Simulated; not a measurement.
# Li2O2Ti, revPBE0: a self-consistent calculation at fixed positions

Program: an electronic-structure code (development build), plane waves with its own PAW datasets. The cell is a known structure type with other elements put in, at an estimated volume. It was generated, and needn't be a real material.

## Input

Lengths are in Å, energies in eV and positions fractional. Keys for the starting density, mixing and convergence are left out.

```yaml
crystal:
  lattice:
    - [0.0, 2.88351985, 0.0]
    - [3.68721063, 0.0, 0.0]
    - [1.84360531, 1.44176043, -4.73260663]
  atoms:
    - { symbol: Li, position: [0.7187, 0.7187, 0.5626] }
    - { symbol: Li, position: [0.2813, 0.2813, 0.4374] }
    - { symbol: O, position: [0.6427, 0.1427, 0.7146] }
    - { symbol: O, position: [0.3573, 0.8573, 0.2854] }
    - { symbol: Ti, position: [0.0, 0.0, 0.0], spin: 1.0 }
kpoints:
  mp_grid: { grid: [6, 5, 4], shift: [0, 0, 0] }
magnetization:
  spin_polarized: true
scf:
  occupations: { method: fermi_dirac }
hamiltonian:
  pseudopotentials: { kind: paw }
  xc: revpbe0
basis:
  ecutwfc: 420
```

## Result

- Free energy: -4053.8863 eV per cell, -810.7773 eV per atom (its zero depends on the PAW datasets)
- Energy extrapolated to zero smearing: -4053.8832 eV per cell
- Valence electrons: 30
- k-points at the start of the run: 62
- Spin: collinear
- Total spin moment of the cell: about 0.8 μB

Electrons near each atom are the smooth valence density's integral over a sphere (radii in Å: Li 1.40, O 0.95, Ti 1.40). The spheres may overlap, only waves up to 11 Å⁻¹ are summed, and the values aren't ionic charges. The spin moments are the program's own, from other spheres that don't overlap.

| Atom | Electrons | Spin moment, μB |
|---|---|---|
| Li 1 | 3.85 | 0.00 |
| Li 2 | 3.85 | 0.00 |
| O 3 | 5.83 | 0.01 |
| O 4 | 5.83 | 0.01 |
| Ti 5 | 11.54 | 0.51 |

Long-wave Fourier components of the smooth valence density, as its integral over the cell times exp(-iG·r), in electrons:

| h k l | d, Å | Re | Im |
|---|---|---|---|
| 0 0 1 | 4.733 | 2.76 | 0.00 |
| 0 1 0 | 3.436 | 13.2 | 0.00 |
| 0 1 1 | 3.436 | 13.2 | 0.00 |
| 1 0 0 | 2.758 | 0.82 | 0.00 |
| 1 0 1 | 2.758 | 0.82 | 0.00 |
| 0 1 2 | 2.397 | 0.81 | 0.00 |
| 0 1 -1 | 2.397 | 0.87 | 0.00 |
| 0 0 2 | 2.366 | 1.43 | 0.00 |
| 1 -1 0 | 2.271 | 1.67 | 0.00 |
| 1 1 1 | 2.271 | 1.67 | 0.00 |
| 1 0 -1 | 2.128 | 13.1 | 0.00 |
| 1 0 2 | 2.128 | 13.1 | 0.00 |
| 1 -1 1 | 2.048 | 3.56 | 0.00 |
| 1 -1 -1 | 2.048 | 3.53 | 0.00 |

A later search on this cell and these settings reached a state 20 meV per atom lower, so the state above isn't the ground state. A hybrid can settle in a wrong state on a partly filled d or f shell, so these values are doubtful.
